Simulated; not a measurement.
# Te8Al4, r2SCAN: a self-consistent calculation at fixed positions

Program: an electronic-structure code (development build), plane waves with its own PAW datasets. The cell is a known structure type with other elements put in, then strained and with its atoms displaced. It was generated, and needn't be a real material.

## Input

Lengths are in Å, energies in eV and positions fractional. Keys for the starting density, mixing and convergence are left out.

```yaml
crystal:
  lattice:
    - [7.743131, 0.012473, 0.019243]
    - [0.007469, 4.641571, -0.014622]
    - [0.023063, -0.029264, 9.310243]
  atoms:
    - { symbol: Te, position: [0.05243, 0.170763, 0.837371] }
    - { symbol: Te, position: [0.409164, 0.759667, 0.353098] }
    - { symbol: Te, position: [0.509068, 0.19866, 0.626442] }
    - { symbol: Te, position: [0.974799, 0.742541, 0.142723] }
    - { symbol: Al, position: [0.251967, 0.222705, 0.096822] }
    - { symbol: Al, position: [0.224955, 0.693878, 0.583705] }
    - { symbol: Al, position: [0.714922, 0.229863, 0.403113] }
    - { symbol: Al, position: [0.752294, 0.708324, 0.909392] }
    - { symbol: Te, position: [0.10148, 0.207236, 0.420496] }
    - { symbol: Te, position: [0.360359, 0.757465, 0.959995] }
    - { symbol: Te, position: [0.623432, 0.172482, 0.068779] }
    - { symbol: Te, position: [0.869063, 0.824622, 0.586671] }
kpoints:
  mp_grid: { grid: [3, 4, 2], shift: [0.0, 0.5, 0.5] }
magnetization:
  spin_polarized: false
scf:
  occupations: { method: fermi_dirac }
  lower_state_search: "off"
hamiltonian:
  pseudopotentials: { kind: paw }
  xc: r2scan
basis:
  ecutwfc: 500
```

## Result

- Free energy: -58116.6999 eV per cell, -4843.0583 eV per atom (its zero depends on the PAW datasets)
- Energy extrapolated to zero smearing: -58116.5628 eV per cell
- Valence electrons: 140
- k-points at the start of the run: 12
- Spin: not polarised

Electrons near each atom are the smooth valence density's integral over a sphere (radii in Å: Te 1.40, Al 1.40). The spheres may overlap, only waves up to 11 Å⁻¹ are summed, and the values aren't ionic charges.

| Atom | Electrons |
|---|---|
| Te 1 | 14.01 |
| Te 2 | 14.08 |
| Te 3 | 14.06 |
| Te 4 | 14.03 |
| Al 5 | 1.83 |
| Al 6 | 1.83 |
| Al 7 | 1.76 |
| Al 8 | 1.73 |
| Te 9 | 14.05 |
| Te 10 | 14.08 |
| Te 11 | 14.06 |
| Te 12 | 14.05 |

Long-wave Fourier components of the smooth valence density, as its integral over the cell times exp(-iG·r), in electrons:

| h k l | d, Å | Re | Im |
|---|---|---|---|
| 0 0 1 | 9.310 | -0.26 | -2.39 |
| 1 0 0 | 7.743 | 3.14 | -8.48 |
| 1 0 1 | 5.968 | -6.56 | 1.96 |
| 1 0 -1 | 5.939 | 0.55 | -1.58 |
| 0 0 2 | 4.655 | 21.7 | -5.54 |
| 0 1 0 | 4.641 | 24.9 | 2.54 |
| 0 1 -1 | 4.164 | -16.9 | -0.25 |
| 0 1 1 | 4.144 | 12.9 | 11.4 |
| 1 0 2 | 3.998 | 23.7 | 4.53 |
| 1 1 0 | 3.987 | 5.66 | 4.72 |
| 1 0 -2 | 3.981 | -39.3 | -3.47 |
| 1 -1 0 | 3.975 | -1.37 | 1.93 |
| 2 0 0 | 3.872 | 32.5 | 5.22 |
| 1 1 -1 | 3.669 | 14.5 | 3.50 |

This state isn't known to be the ground state.
